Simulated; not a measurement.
# AuLi3H6, HSE06: a self-consistent calculation at fixed positions

Program: an electronic-structure code (development build), plane waves with its own PAW datasets. The cell is a known structure type with other elements put in, at an estimated volume. It was generated, and needn't be a real material.

## Input

Lengths are in Å, energies in eV and positions fractional. Keys for the starting density, mixing and convergence are left out.

```yaml
crystal:
  lattice:
    - [3.111853, 0.0, 0.0]
    - [-0.07487, 4.718974, 0.0]
    - [-1.331811, -0.108022, 5.787969]
  atoms:
    - { symbol: Au, position: [0.0, 0.0, 0.0] }
    - { symbol: Li, position: [0.388, 0.478, 0.2379] }
    - { symbol: Li, position: [0.612, 0.522, 0.7621] }
    - { symbol: H, position: [0.162, 0.303, 0.885] }
    - { symbol: H, position: [0.838, 0.697, 0.115] }
    - { symbol: H, position: [0.484, 0.741, 0.478] }
    - { symbol: H, position: [0.516, 0.259, 0.522] }
    - { symbol: H, position: [0.13, 0.797, 0.793] }
    - { symbol: H, position: [0.87, 0.203, 0.207] }
    - { symbol: Li, position: [0.0, 0.0, 0.5] }
kpoints:
  mp_grid: { grid: [4, 3, 2], shift: [0, 0, 0] }
magnetization:
  spin_polarized: false
scf:
  occupations: { method: methfessel_paxton, width: 0.0539 }
hamiltonian:
  pseudopotentials: { kind: paw }
  xc: hse06
basis:
  ecutwfc: 420
```

## Result

The hybrid ran on the mesh above. Its free energy and density were then corrected to a 6×4×3 mesh, by adding the change that a PBE run showed between the two meshes.

- Free energy: -13862.4759 eV per cell, -1386.2476 eV per atom (its zero depends on the PAW datasets)
- Valence electrons: 34
- k-points at the start of the run: 14
- Spin: not polarised

Electrons near each atom are the smooth valence density's integral over a sphere (radii in Å: Au 1.40, Li 1.40, H 0.66). The spheres may overlap, only waves up to 11 Å⁻¹ are summed, and the values aren't ionic charges.

| Atom | Electrons |
|---|---|
| Au 1 | 18.19 |
| Li 2 | 2.86 |
| Li 3 | 2.86 |
| H 4 | 0.68 |
| H 5 | 0.68 |
| H 6 | 0.66 |
| H 7 | 0.66 |
| H 8 | 0.70 |
| H 9 | 0.70 |
| Li 10 | 2.85 |

Long-wave Fourier components of the smooth valence density, as its integral over the cell times exp(-iG·r), in electrons:

| h k l | d, Å | Re | Im |
|---|---|---|---|
| 0 0 1 | 5.788 | 14.0 | 0.00 |
| 0 1 0 | 4.718 | 13.0 | 0.00 |
| 0 1 -1 | 3.691 | 11.8 | 0.00 |
| 0 1 1 | 3.624 | 10.2 | 0.00 |
| 1 0 0 | 3.032 | 10.8 | 0.00 |
| 1 0 -1 | 2.974 | 12.7 | 0.00 |
| 0 0 2 | 2.894 | 10.2 | 0.00 |
| 1 -1 0 | 2.574 | 14.6 | 0.00 |
| 1 1 0 | 2.528 | 13.8 | 0.00 |
| 1 -1 -1 | 2.527 | 6.28 | 0.00 |
| 1 1 -1 | 2.505 | 5.31 | 0.00 |
| 0 1 -2 | 2.488 | 14.1 | 0.00 |
| 1 0 1 | 2.468 | 8.86 | 0.00 |
| 0 1 2 | 2.447 | 13.9 | 0.00 |

This state isn't known to be the ground state.
